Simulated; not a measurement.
# In3Dy3NPt2, r2SCAN: a self-consistent calculation at fixed positions

Program: an electronic-structure code (development build), plane waves with its own PAW datasets. The cell is a crystal's, with a point defect. It was generated, and needn't be a real material.

## Input

Lengths are in Å, energies in eV and positions fractional. Keys for the starting density, mixing and convergence are left out.

```yaml
crystal:
  lattice:
    - [3.848245, 6.649317, 0.034409]
    - [-3.738945, 6.586213, 0.015972]
    - [0.009364, 0.014774, 3.737965]
  atoms:
    - { symbol: In, position: [0.234436, 0.747935, 0.090678] }
    - { symbol: In, position: [0.747433, 0.008648, 0.998514] }
    - { symbol: In, position: [0.97385, 0.239947, 0.972536] }
    - { symbol: Dy, position: [0.573339, 0.425448, 0.490675] }
    - { symbol: Dy, position: [0.449151, 0.987386, 0.468746] }
    - { symbol: Dy, position: [0.99263, 0.582465, 0.49394] }
    - { symbol: "N", position: [0.320363, 0.354725, 0.038678] }
    - { symbol: Pt, position: [0.663587, 0.678147, 0.941749] }
    - { symbol: Pt, position: [0.048927, 0.948633, 0.527744] }
kpoints:
  mp_grid: { grid: [3, 3, 5], shift: [0.0, 0.0, 0.0] }
magnetization:
  spin_polarized: false
scf:
  occupations: { method: fermi_dirac }
  lower_state_search: standard
hamiltonian:
  pseudopotentials: { kind: paw }
  xc: r2scan
total_charge: 1
basis:
  ecutwfc: 500
```

## Result

- Free energy: -74152.9525 eV per cell, -8239.2169 eV per atom (its zero depends on the PAW datasets)
- Energy extrapolated to zero smearing: -74152.4911 eV per cell
- Valence electrons: 139
- k-points at the start of the run: 23
- Spin: not polarised

Electrons near each atom are the smooth valence density's integral over a sphere (radii in Å: In 1.40, Dy 1.40, N 1.02, Pt 1.40). The spheres may overlap, only waves up to 11 Å⁻¹ are summed, and the values aren't ionic charges.

| Atom | Electrons |
|---|---|
| In 1 | 12.01 |
| In 2 | 11.56 |
| In 3 | 11.54 |
| Dy 4 | 17.76 |
| Dy 5 | 17.81 |
| Dy 6 | 17.78 |
| N 7 | 4.42 |
| Pt 8 | 17.10 |
| Pt 9 | 17.43 |

Long-wave Fourier components of the smooth valence density, as its integral over the cell times exp(-iG·r), in electrons:

| h k l | d, Å | Re | Im |
|---|---|---|---|
| 1 0 0 | 6.629 | 2.15 | 9.76 |
| 1 1 0 | 6.617 | 5.11 | -6.25 |
| 0 1 0 | 6.535 | 3.73 | 17.5 |
| 2 1 0 | 3.841 | 10.7 | 0.80 |
| 1 -1 0 | 3.793 | -0.75 | -11.3 |
| 1 2 0 | 3.786 | 2.49 | -8.17 |
| 0 0 1 | 3.738 | -14.5 | -1.47 |
| 2 0 0 | 3.315 | 25.7 | -15.1 |
| 2 2 0 | 3.308 | 28.1 | 5.86 |
| 0 2 0 | 3.268 | 20.9 | 0.85 |
| 1 0 1 | 3.267 | -7.82 | 13.7 |
| 1 1 1 | 3.265 | 5.60 | -8.08 |
| 0 1 -1 | 3.245 | 0.23 | 0.72 |
| 1 0 -1 | 3.245 | 9.99 | 6.17 |

This state isn't known to be the ground state.
